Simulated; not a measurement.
# H4Cl4O6Ti2, a composed functional: a self-consistent calculation at fixed positions

Program: an electronic-structure code (development build), plane waves with its own PAW datasets. The cell is a known structure type with other elements put in, at an estimated volume. It was generated, and needn't be a real material.

## Input

Lengths are in Å, energies in eV and positions fractional. Keys for the starting density, mixing and convergence are left out.

```yaml
crystal:
  lattice:
    - [9.11853863, 0.0, 0.0]
    - [0.0, 3.84302474, 0.0]
    - [0.0, 0.0, 6.82951822]
  atoms:
    - { symbol: H, position: [0.117324, 0.215257, 0.041424] }
    - { symbol: H, position: [0.382676, 0.784743, 0.541424] }
    - { symbol: H, position: [0.882676, 0.215257, 0.041424] }
    - { symbol: H, position: [0.617324, 0.784743, 0.541424] }
    - { symbol: Cl, position: [0.2487, 0.2325, 0.1954] }
    - { symbol: Cl, position: [0.2513, 0.7675, 0.6954] }
    - { symbol: Cl, position: [0.7513, 0.2325, 0.1954] }
    - { symbol: Cl, position: [0.7487, 0.7675, 0.6954] }
    - { symbol: O, position: [0.0, 0.748, 0.213] }
    - { symbol: O, position: [0.5, 0.252, 0.713] }
    - { symbol: O, position: [0.0, 0.274, 0.49] }
    - { symbol: O, position: [0.5, 0.726, 0.99] }
    - { symbol: O, position: [0.0, 0.256, 0.919] }
    - { symbol: O, position: [0.5, 0.744, 0.419] }
    - { symbol: Ti, position: [0.0, 0.3215, 0.25] }
    - { symbol: Ti, position: [0.5, 0.6785, 0.75] }
kpoints:
  mp_grid: { grid: [2, 5, 3], shift: [0.5, 0.5, 0.5] }
magnetization:
  spin_polarized: false
scf:
  occupations: { method: fermi_dirac, width: 0.0672 }
  lower_state_search: "off"
hamiltonian:
  pseudopotentials: { kind: paw }
  xc: { exchange: r2scan, correlation: pbe }
basis:
  ecutwfc: 500
```

## Result

- Free energy: -12812.4211 eV per cell, -800.7763 eV per atom (its zero depends on the PAW datasets)
- Energy extrapolated to zero smearing: -12812.2893 eV per cell
- Valence electrons: 92
- k-points at the start of the run: 6
- Spin: not polarised

Electrons near each atom are the smooth valence density's integral over a sphere (radii in Å: H 0.66, Cl 1.28, O 0.95, Ti 1.40). The spheres may overlap, only waves up to 11 Å⁻¹ are summed, and the values aren't ionic charges.

| Atom | Electrons |
|---|---|
| H 1 | 0.65 |
| H 2 | 0.65 |
| H 3 | 0.65 |
| H 4 | 0.65 |
| Cl 5 | 6.25 |
| Cl 6 | 6.25 |
| Cl 7 | 6.25 |
| Cl 8 | 6.25 |
| O 9 | 5.70 |
| O 10 | 5.70 |
| O 11 | 5.59 |
| O 12 | 5.59 |
| O 13 | 5.45 |
| O 14 | 5.45 |
| Ti 15 | 13.07 |
| Ti 16 | 13.07 |

Long-wave Fourier components of the smooth valence density, as its integral over the cell times exp(-iG·r), in electrons:

| h k l | d, Å | Re | Im |
|---|---|---|---|
| 1 0 1 | 5.466 | 3.36 | -26.5 |
| 1 0 -1 | 5.466 | 3.36 | 26.5 |
| 2 0 0 | 4.559 | 29.8 | 0.00 |
| 0 1 0 | 3.843 | -6.89 | 0.00 |
| 1 1 0 | 3.541 | 0.00 | -26.1 |
| 1 -1 0 | 3.541 | 0.00 | 26.1 |
| 0 0 2 | 3.415 | -20.5 | -6.71 |
| 0 1 1 | 3.349 | -16.3 | -4.18 |
| 0 1 -1 | 3.349 | 16.3 | -4.18 |
| 1 1 1 | 3.144 | 1.37 | 6.45 |
| 1 1 -1 | 3.144 | 1.37 | -6.45 |
| 1 -1 1 | 3.144 | 1.37 | 6.45 |
| 1 -1 -1 | 3.144 | 1.37 | -6.45 |
| 2 1 0 | 2.938 | -9.41 | 0.00 |

This state isn't known to be the ground state.
